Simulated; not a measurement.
# NiSi17C18, r2SCAN: a self-consistent calculation at fixed positions

Program: an electronic-structure code (development build), plane waves with its own PAW datasets. The cell is a crystal's, with a point defect. It was generated, and needn't be a real material.

## Input

Lengths are in Å, energies in eV and positions fractional. Keys for the starting density, mixing and convergence are left out.

```yaml
crystal:
  lattice:
    - [9.35677165, 0.0, 0.0]
    - [-4.67838582, 8.10320195, 0.0]
    - [0.0, 0.0, 5.03706207]
  atoms:
    - { symbol: Ni, position: [0.111111111, 0.888888889, 0.0], spin: 2.0 }
    - { symbol: Si, position: [0.111111111, 0.222222222, 0.0] }
    - { symbol: Si, position: [0.111111111, 0.555555556, 0.0] }
    - { symbol: Si, position: [0.444444444, 0.888888889, 0.0] }
    - { symbol: Si, position: [0.444444444, 0.222222222, 0.0] }
    - { symbol: Si, position: [0.444444444, 0.555555556, 0.0] }
    - { symbol: Si, position: [0.777777778, 0.888888889, 0.0] }
    - { symbol: Si, position: [0.777777778, 0.222222222, 0.0] }
    - { symbol: Si, position: [0.777777778, 0.555555556, 0.0] }
    - { symbol: Si, position: [0.222222222, 0.777777778, 0.5] }
    - { symbol: Si, position: [0.222222222, 0.111111111, 0.5] }
    - { symbol: Si, position: [0.222222222, 0.444444444, 0.5] }
    - { symbol: Si, position: [0.555555556, 0.777777778, 0.5] }
    - { symbol: Si, position: [0.555555556, 0.111111111, 0.5] }
    - { symbol: Si, position: [0.555555556, 0.444444444, 0.5] }
    - { symbol: Si, position: [0.888888889, 0.777777778, 0.5] }
    - { symbol: Si, position: [0.888888889, 0.111111111, 0.5] }
    - { symbol: Si, position: [0.888888889, 0.444444444, 0.5] }
    - { symbol: C, position: [0.111111111, 0.888888889, 0.379] }
    - { symbol: C, position: [0.111111111, 0.222222222, 0.379] }
    - { symbol: C, position: [0.111111111, 0.555555556, 0.379] }
    - { symbol: C, position: [0.444444444, 0.888888889, 0.379] }
    - { symbol: C, position: [0.444444444, 0.222222222, 0.379] }
    - { symbol: C, position: [0.444444444, 0.555555556, 0.379] }
    - { symbol: C, position: [0.777777778, 0.888888889, 0.379] }
    - { symbol: C, position: [0.777777778, 0.222222222, 0.379] }
    - { symbol: C, position: [0.777777778, 0.555555556, 0.379] }
    - { symbol: C, position: [0.222222222, 0.777777778, 0.879] }
    - { symbol: C, position: [0.222222222, 0.111111111, 0.879] }
    - { symbol: C, position: [0.222222222, 0.444444444, 0.879] }
    - { symbol: C, position: [0.555555556, 0.777777778, 0.879] }
    - { symbol: C, position: [0.555555556, 0.111111111, 0.879] }
    - { symbol: C, position: [0.555555556, 0.444444444, 0.879] }
    - { symbol: C, position: [0.888888889, 0.777777778, 0.879] }
    - { symbol: C, position: [0.888888889, 0.111111111, 0.879] }
    - { symbol: C, position: [0.888888889, 0.444444444, 0.879] }
kpoints:
  mp_grid: { grid: [3, 3, 4], shift: [0.0, 0.0, 0.0] }
magnetization:
  spin_polarized: true
scf:
  occupations: { method: fermi_dirac, width: 0.0953 }
hamiltonian:
  pseudopotentials: { kind: paw }
  xc: r2scan
basis:
  ecutwfc: 500
total_charge: -2
```

## Result

- Free energy: -21223.8472 eV per cell, -589.5513 eV per atom (its zero depends on the PAW datasets)
- Energy extrapolated to zero smearing: -21223.8011 eV per cell
- Valence electrons: 160
- k-points at the start of the run: 10
- Spin: collinear
- Total spin moment of the cell: about 2.0 μB

Electrons near each atom are the smooth valence density's integral over a sphere (radii in Å: Ni 1.38, Si 1.40, C 1.06). The spheres may overlap, only waves up to 11 Å⁻¹ are summed, and the values aren't ionic charges. The spin moments are the program's own, from other spheres that don't overlap.

| Atom | Electrons | Spin moment, μB |
|---|---|---|
| Ni 1 | 18.62 | 1.09 |
| Si 2 | 4.48 | 0.00 |
| Si 3 | 4.48 | 0.00 |
| Si 4 | 4.48 | 0.00 |
| Si 5 | 4.48 | 0.00 |
| Si 6 | 4.45 | 0.00 |
| Si 7 | 4.48 | 0.00 |
| Si 8 | 4.47 | 0.00 |
| Si 9 | 4.48 | 0.00 |
| Si 10 | 4.47 | 0.01 |
| Si 11 | 4.47 | 0.01 |
| Si 12 | 4.47 | 0.00 |
| Si 13 | 4.47 | 0.00 |
| Si 14 | 4.46 | 0.00 |
| Si 15 | 4.47 | 0.00 |
| Si 16 | 4.47 | 0.01 |
| Si 17 | 4.46 | 0.00 |
| Si 18 | 4.46 | 0.00 |
| C 19 | 4.19 | 0.10 |
| C 20 | 4.27 | 0.00 |
| C 21 | 4.27 | 0.00 |
| C 22 | 4.27 | 0.00 |
| C 23 | 4.27 | 0.00 |
| C 24 | 4.27 | 0.00 |
| C 25 | 4.27 | 0.00 |
| C 26 | 4.27 | 0.00 |
| C 27 | 4.27 | 0.00 |
| C 28 | 4.20 | 0.07 |
| C 29 | 4.20 | 0.07 |
| C 30 | 4.27 | 0.01 |
| C 31 | 4.27 | 0.01 |
| C 32 | 4.27 | 0.00 |
| C 33 | 4.27 | 0.01 |
| C 34 | 4.20 | 0.07 |
| C 35 | 4.27 | 0.00 |
| C 36 | 4.27 | 0.00 |

Long-wave Fourier components of the smooth valence density, as its integral over the cell times exp(-iG·r), in electrons:

| h k l | d, Å | Re | Im |
|---|---|---|---|
| 0 1 0 | 8.103 | 10.8 | 9.07 |
| 1 0 0 | 8.103 | 10.8 | -9.07 |
| 1 -1 0 | 8.103 | 2.47 | -13.9 |
| 0 0 1 | 5.037 | 13.8 | 0.14 |
| 1 1 0 | 4.678 | 13.6 | 0.00 |
| 1 -2 0 | 4.678 | -6.78 | -11.7 |
| 2 -1 0 | 4.678 | -6.78 | -11.7 |
| 0 1 1 | 4.278 | 10.3 | 8.65 |
| 0 1 -1 | 4.278 | 10.3 | 8.70 |
| 1 0 1 | 4.278 | 10.3 | -8.70 |
| 1 0 -1 | 4.278 | 10.3 | -8.65 |
| 1 -1 1 | 4.278 | 2.36 | -13.2 |
| 1 -1 -1 | 4.278 | 2.37 | -13.3 |
| 0 2 0 | 4.052 | 2.16 | 13.2 |

This state isn't known to be the ground state.
